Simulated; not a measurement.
# Ni4S4PdMn3N, a composed functional: a self-consistent calculation at fixed positions

Program: an electronic-structure code (development build), plane waves with its own PAW datasets. The cell is a stack of two films. It was generated, and needn't be a real material.

## Input

Lengths are in Å, energies in eV and positions fractional. Keys for the starting density, mixing and convergence are left out.

```yaml
crystal:
  lattice:
    - [3.689924, 0.108984, -0.003374]
    - [0.137746, 4.639902, -0.058427]
    - [-0.00982, -0.134555, 10.851943]
  atoms:
    - { symbol: Ni, position: [0.150703, 0.458074, 0.1587], spin: 2.0 }
    - { symbol: Ni, position: [0.623867, 0.462629, 0.429799], spin: 2.0 }
    - { symbol: Ni, position: [0.14211, 0.93171, 0.15193], spin: 2.0 }
    - { symbol: Ni, position: [0.618066, 0.950055, 0.445733], spin: 2.0 }
    - { symbol: S, position: [0.645507, 0.726893, 0.246819], spin: 0.0 }
    - { symbol: S, position: [0.097178, 0.730844, 0.538141], spin: 0.0 }
    - { symbol: S, position: [0.627455, 0.228901, 0.049552], spin: 0.0 }
    - { symbol: S, position: [0.153653, 0.23075, 0.359994], spin: 0.0 }
    - { symbol: Pd, position: [0.126089, 0.264069, 0.880043], spin: 1.0 }
    - { symbol: Mn, position: [0.618108, 0.711292, 0.899687], spin: 4.5 }
    - { symbol: Mn, position: [0.108803, 0.758176, 0.740512], spin: 4.5 }
    - { symbol: Mn, position: [0.642737, 0.217273, 0.737541], spin: 4.5 }
    - { symbol: "N", position: [0.604758, 0.71418, 0.71797], spin: 0.0 }
kpoints:
  mp_grid: { grid: [5, 4, 2], shift: [0.0, 0.0, 0.5] }
magnetization:
  spin_polarized: true
scf:
  occupations: { method: fermi_dirac }
hamiltonian:
  pseudopotentials: { kind: paw }
  xc: { exchange: { rpw86: 0.36, b88: 0.64 }, correlation: pbe }
total_charge: -1
basis:
  ecutwfc: 420
```

## Result

- Free energy: -46165.7259 eV per cell, -3551.2097 eV per atom (its zero depends on the PAW datasets)
- Energy extrapolated to zero smearing: -46165.5642 eV per cell
- Valence electrons: 165
- k-points at the start of the run: 20
- Spin: collinear
- Total spin moment of the cell: about 5.2 μB

Electrons near each atom are the smooth valence density's integral over a sphere (radii in Å: Ni 1.38, S 1.32, Pd 1.40, Mn 1.40, N 1.02). The spheres may overlap, only waves up to 11 Å⁻¹ are summed, and the values aren't ionic charges. The spin moments are the program's own, from other spheres that don't overlap.

| Atom | Electrons | Spin moment, μB |
|---|---|---|
| Ni 1 | 17.93 | -0.12 |
| Ni 2 | 18.03 | 0.11 |
| Ni 3 | 17.85 | -0.15 |
| Ni 4 | 18.03 | 0.10 |
| S 5 | 5.53 | -0.02 |
| S 6 | 5.54 | 0.02 |
| S 7 | 5.43 | -0.02 |
| S 8 | 5.51 | 0.02 |
| Pd 9 | 17.54 | 0.21 |
| Mn 10 | 14.43 | 2.98 |
| Mn 11 | 15.42 | -1.93 |
| Mn 12 | 14.33 | 3.56 |
| N 13 | 4.98 | -0.07 |

Long-wave Fourier components of the smooth valence density, as its integral over the cell times exp(-iG·r), in electrons:

| h k l | d, Å | Re | Im |
|---|---|---|---|
| 0 0 1 | 10.849 | 5.05 | 1.32 |
| 0 0 2 | 5.425 | -11.9 | 14.9 |
| 0 1 0 | 4.633 | -3.35 | 5.56 |
| 0 1 -1 | 4.299 | -2.18 | -8.27 |
| 0 1 1 | 4.223 | -3.75 | -3.96 |
| 1 0 0 | 3.685 | -3.53 | -0.51 |
| 0 0 3 | 3.616 | -43.1 | -36.3 |
| 0 1 -2 | 3.567 | -8.12 | 2.72 |
| 1 0 -1 | 3.490 | 35.8 | -22.5 |
| 1 0 1 | 3.489 | 12.1 | -31.4 |
| 0 1 2 | 3.480 | 9.04 | -7.96 |
| 1 0 -2 | 3.049 | 8.55 | 43.8 |
| 1 0 2 | 3.047 | -47.4 | -7.57 |
| 1 1 0 | 2.971 | -1.71 | -1.99 |

This state isn't known to be the ground state.
